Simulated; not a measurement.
# SmO6C3H3, PBE: a self-consistent calculation at fixed positions

Program: an electronic-structure code (development build), plane waves with its own PAW datasets. The cell is strained, with displaced atoms. It was generated, and needn't be a real material.

## Input

Lengths are in Å, energies in eV and positions fractional. Keys for the starting density, mixing and convergence are left out.

```yaml
crystal:
  lattice:
    - [5.323003, 3.21446, 1.143017]
    - [-5.307851, 3.100956, 1.341147]
    - [-0.090722, -6.41977, 1.479001]
  atoms:
    - { symbol: Sm, position: [0.836622, 0.841001, 0.840478] }
    - { symbol: O, position: [0.968614, 0.578957, 0.968116] }
    - { symbol: O, position: [0.954248, 0.962421, 0.555405] }
    - { symbol: O, position: [0.568651, 0.966034, 0.964019] }
    - { symbol: O, position: [0.269638, 0.519341, 0.25628] }
    - { symbol: O, position: [0.278744, 0.279742, 0.538354] }
    - { symbol: O, position: [0.507804, 0.262033, 0.251765] }
    - { symbol: C, position: [0.229989, 0.695848, 0.226462] }
    - { symbol: C, position: [0.225564, 0.224126, 0.694275] }
    - { symbol: C, position: [0.697899, 0.227185, 0.225337] }
    - { symbol: H, position: [0.480962, 0.993921, 0.486897] }
    - { symbol: H, position: [0.485078, 0.493886, 0.997986] }
    - { symbol: H, position: [0.988081, 0.475548, 0.477933] }
kpoints:
  mp_grid: { grid: [5, 5, 5], shift: [0.0, 0.0, 0.0] }
magnetization:
  spin_polarized: false
scf:
  occupations: { method: fermi_dirac }
  lower_state_search: "off"
hamiltonian:
  pseudopotentials: { kind: paw }
  xc: pbe
basis:
  ecutwfc: 420
```

## Result

- Free energy: -12447.3204 eV per cell, -957.4862 eV per atom (its zero depends on the PAW datasets)
- Energy extrapolated to zero smearing: -12446.9476 eV per cell
- Valence electrons: 67
- k-points at the start of the run: 63
- Spin: not polarised

Electrons near each atom are the smooth valence density's integral over a sphere (radii in Å: Sm 1.40, O 0.95, C 1.06, H 0.66). The spheres may overlap, only waves up to 11 Å⁻¹ are summed, and the values aren't ionic charges.

| Atom | Electrons |
|---|---|
| Sm 1 | 13.51 |
| O 2 | 6.03 |
| O 3 | 6.07 |
| O 4 | 5.99 |
| O 5 | 5.91 |
| O 6 | 5.86 |
| O 7 | 5.80 |
| C 8 | 5.59 |
| C 9 | 5.60 |
| C 10 | 5.30 |
| H 11 | 0.87 |
| H 12 | 0.82 |
| H 13 | 0.92 |

Long-wave Fourier components of the smooth valence density, as its integral over the cell times exp(-iG·r), in electrons:

| h k l | d, Å | Re | Im |
|---|---|---|---|
| 1 0 -1 | 5.516 | 10.5 | -0.06 |
| 0 1 -1 | 5.422 | 10.2 | 0.04 |
| 1 -1 0 | 5.312 | 11.2 | 0.54 |
| 0 0 1 | 3.724 | 4.58 | 0.86 |
| 0 1 0 | 3.646 | 3.69 | 1.11 |
| 1 0 0 | 3.573 | 2.94 | 0.78 |
| 1 1 -2 | 3.189 | -5.45 | -0.66 |
| 2 -1 -1 | 3.122 | -4.41 | 0.76 |
| 1 -1 -1 | 3.112 | -9.81 | -15.4 |
| 1 -2 1 | 3.071 | -5.27 | -1.09 |
| 1 -1 1 | 2.990 | -10.1 | 14.1 |
| 1 1 -1 | 2.976 | -9.69 | 15.0 |
| 2 0 -2 | 2.758 | 17.6 | -0.69 |
| 1 0 -2 | 2.756 | 14.5 | 0.92 |

This state isn't known to be the ground state.
